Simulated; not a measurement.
# K4P4Na2In2, PBE: a self-consistent calculation at fixed positions

Program: an electronic-structure code (development build), plane waves with its own PAW datasets. The cell matches entry 8104515 of the Crystallography Open Database, at 0.977 times its volume per atom.

## Input

Lengths are in Å, energies in eV and positions fractional. Keys for the starting density, mixing and convergence are left out.

```yaml
crystal:
  lattice:
    - [0.0, 0.0, 6.576407]
    - [6.597842, 0.0, 0.0]
    - [3.298921, 7.390853, -3.288203]
  atoms:
    - { symbol: K, position: [0.82266, 0.41528, 0.64532] }
    - { symbol: K, position: [0.17734, 0.58472, 0.35468] }
    - { symbol: K, position: [0.67734, 0.0606, 0.35468] }
    - { symbol: K, position: [0.32266, 0.9394, 0.64532] }
    - { symbol: P, position: [0.59868, 0.6155, 0.19736] }
    - { symbol: P, position: [0.40132, 0.3845, 0.80264] }
    - { symbol: P, position: [0.90132, 0.81286, 0.80264] }
    - { symbol: P, position: [0.09868, 0.18714, 0.19736] }
    - { symbol: Na, position: [0.25, 0.0, 0.0] }
    - { symbol: Na, position: [0.75, 0.0, 0.0] }
    - { symbol: In, position: [0.75, 0.5, 0.0] }
    - { symbol: In, position: [0.25, 0.5, 0.0] }
kpoints:
  mp_grid: { grid: [3, 3, 3], shift: [0.0, 0.0, 0.5] }
magnetization:
  spin_polarized: false
scf:
  occupations: { method: fermi_dirac, width: 0.0249 }
  lower_state_search: "off"
hamiltonian:
  pseudopotentials: { kind: paw }
  xc: pbe
basis:
  ecutwfc: 420
```

## Result

- Free energy: -23347.5924 eV per cell, -1945.6327 eV per atom (its zero depends on the PAW datasets)
- Energy extrapolated to zero smearing: -23347.5924 eV per cell
- Valence electrons: 100
- k-points at the start of the run: 8
- Spin: not polarised

Electrons near each atom are the smooth valence density's integral over a sphere (radii in Å: K 1.40, P 1.39, Na 1.40, In 1.40). The spheres may overlap, only waves up to 11 Å⁻¹ are summed, and the values aren't ionic charges.

| Atom | Electrons |
|---|---|
| K 1 | 7.85 |
| K 2 | 7.85 |
| K 3 | 7.85 |
| K 4 | 7.85 |
| P 5 | 4.44 |
| P 6 | 4.44 |
| P 7 | 4.44 |
| P 8 | 4.44 |
| Na 9 | 8.37 |
| Na 10 | 8.37 |
| In 11 | 11.56 |
| In 12 | 11.56 |

Long-wave Fourier components of the smooth valence density, as its integral over the cell times exp(-iG·r), in electrons:

| h k l | d, Å | Re | Im |
|---|---|---|---|
| 0 0 1 | 7.391 | 26.5 | 0.00 |
| 0 1 0 | 6.025 | -7.88 | 0.00 |
| 0 1 1 | 6.025 | -7.88 | 0.00 |
| 0 1 2 | 3.948 | -4.50 | 0.00 |
| 0 1 -1 | 3.948 | -4.50 | 0.00 |
| 1 1 1 | 3.941 | 8.52 | 0.00 |
| 1 1 -1 | 3.941 | -8.52 | 0.00 |
| 1 -1 -2 | 3.941 | 8.52 | 0.00 |
| 1 -1 0 | 3.941 | -8.52 | 0.00 |
| 0 0 2 | 3.695 | 17.4 | 0.00 |
| 0 2 1 | 3.299 | 0.55 | 0.00 |
| 2 0 -1 | 3.288 | 0.84 | 0.00 |
| 0 2 0 | 3.013 | 38.6 | 0.00 |
| 0 2 2 | 3.013 | 38.6 | 0.00 |

This state isn't known to be the ground state.
